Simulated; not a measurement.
# AsNd3In, r2SCAN: a self-consistent calculation at fixed positions

Program: an electronic-structure code (development build), plane waves with its own PAW datasets. The cell is a known structure type with other elements put in, then strained and with its atoms displaced. It was generated, and needn't be a real material.

## Input

Lengths are in Å, energies in eV and positions fractional. Keys for the starting density, mixing and convergence are left out.

```yaml
crystal:
  lattice:
    - [5.168423, -0.106896, 0.012543]
    - [-0.106896, 5.253217, 0.167709]
    - [0.012543, 0.167709, 4.971904]
  atoms:
    - { symbol: As, position: [0.458585, 0.49637, 0.484928] }
    - { symbol: Nd, position: [0.473089, 0.509946, 0.993866] }
    - { symbol: Nd, position: [0.980748, 0.481425, 0.486966] }
    - { symbol: Nd, position: [0.487203, 0.970322, 0.465385] }
    - { symbol: In, position: [0.974472, 0.025104, 0.000463] }
kpoints:
  mp_grid: { grid: [4, 4, 4], shift: [0.0, 0.0, 0.5] }
magnetization:
  spin_polarized: false
scf:
  occupations: { method: fermi_dirac }
  lower_state_search: standard
hamiltonian:
  pseudopotentials: { kind: paw }
  xc: r2scan
basis:
  ecutwfc: 500
```

## Result

- Free energy: -32504.9314 eV per cell, -6500.9863 eV per atom (its zero depends on the PAW datasets)
- Energy extrapolated to zero smearing: -32504.4933 eV per cell
- Valence electrons: 70
- k-points at the start of the run: 32
- Spin: not polarised

Electrons near each atom are the smooth valence density's integral over a sphere (radii in Å: As 1.40, Nd 1.40, In 1.40). The spheres may overlap, only waves up to 11 Å⁻¹ are summed, and the values aren't ionic charges.

| Atom | Electrons |
|---|---|
| As 1 | 15.13 |
| Nd 2 | 11.82 |
| Nd 3 | 11.73 |
| Nd 4 | 11.70 |
| In 5 | 11.44 |

Long-wave Fourier components of the smooth valence density, as its integral over the cell times exp(-iG·r), in electrons:

| h k l | d, Å | Re | Im |
|---|---|---|---|
| 0 1 0 | 5.241 | -13.1 | -0.59 |
| 1 0 0 | 5.165 | -12.4 | -3.00 |
| 0 0 1 | 4.964 | -12.3 | -3.92 |
| 1 -1 0 | 3.757 | 11.4 | 8.34 |
| 0 1 1 | 3.728 | 12.6 | -1.52 |
| 1 1 0 | 3.605 | 12.2 | 0.07 |
| 1 0 1 | 3.591 | 11.3 | 4.44 |
| 1 0 -1 | 3.567 | 11.9 | 0.87 |
| 0 1 -1 | 3.491 | 12.0 | -0.91 |
| 1 -1 -1 | 3.058 | 16.6 | -0.43 |
| 1 1 1 | 2.989 | 16.4 | 2.27 |
| 1 -1 1 | 2.937 | 16.3 | 1.90 |
| 1 1 -1 | 2.850 | 15.7 | -0.08 |
| 0 2 0 | 2.621 | 31.0 | 0.87 |

This state isn't known to be the ground state.
